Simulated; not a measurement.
# CoAu, PBE: a self-consistent calculation at fixed positions

Program: an electronic-structure code (development build), plane waves with its own PAW datasets. The cell is a known structure type with other elements put in, then strained and with its atoms displaced. It was generated, and needn't be a real material.

## Input

Lengths are in Å, energies in eV and positions fractional. Keys for the starting density, mixing and convergence are left out.

```yaml
crystal:
  lattice:
    - [3.054897, 0.005116, -0.008152]
    - [0.005116, 3.058609, 0.00199]
    - [-0.008152, 0.00199, 3.061601]
  atoms:
    - { symbol: Co, position: [0.495898, 0.494763, 0.493376] }
    - { symbol: Au, position: [0.989273, 0.981942, 0.014494] }
kpoints:
  mp_grid: { grid: [6, 6, 6], shift: [0.0, 0.5, 0.5] }
magnetization:
  spin_polarized: false
scf:
  occupations: { method: fermi_dirac }
  lower_state_search: "off"
hamiltonian:
  pseudopotentials: { kind: paw }
  xc: pbe
basis:
  ecutwfc: 420
```

## Result

- Free energy: -18274.6265 eV per cell, -9137.3132 eV per atom (its zero depends on the PAW datasets)
- Energy extrapolated to zero smearing: -18274.5517 eV per cell
- Valence electrons: 36
- k-points at the start of the run: 108
- Spin: not polarised

Electrons near each atom are the smooth valence density's integral over a sphere (radii in Å: Co 1.39, Au 1.40). The spheres may overlap, only waves up to 11 Å⁻¹ are summed, and the values aren't ionic charges.

| Atom | Electrons |
|---|---|
| Co 1 | 16.57 |
| Au 2 | 18.06 |

Long-wave Fourier components of the smooth valence density, as its integral over the cell times exp(-iG·r), in electrons:

| h k l | d, Å | Re | Im |
|---|---|---|---|
| 0 0 1 | 3.062 | -0.85 | -1.62 |
| 0 1 0 | 3.059 | -0.89 | 0.93 |
| 1 0 0 | 3.055 | -0.85 | 0.47 |
| 1 0 -1 | 2.168 | 18.1 | 1.10 |
| 0 1 1 | 2.165 | 18.1 | 0.94 |
| 1 1 0 | 2.165 | 18.0 | 2.03 |
| 0 1 -1 | 2.162 | 18.0 | 1.53 |
| 1 -1 0 | 2.158 | 18.1 | -0.44 |
| 1 0 1 | 2.157 | 18.1 | 0.50 |
| 1 1 -1 | 1.770 | -3.17 | 1.35 |
| 1 -1 -1 | 1.768 | -2.96 | 0.67 |
| 1 1 1 | 1.765 | -2.95 | -0.36 |
| 1 -1 1 | 1.760 | -3.03 | -1.05 |
| 0 0 2 | 1.531 | 11.2 | -0.12 |

This state isn't known to be the ground state.
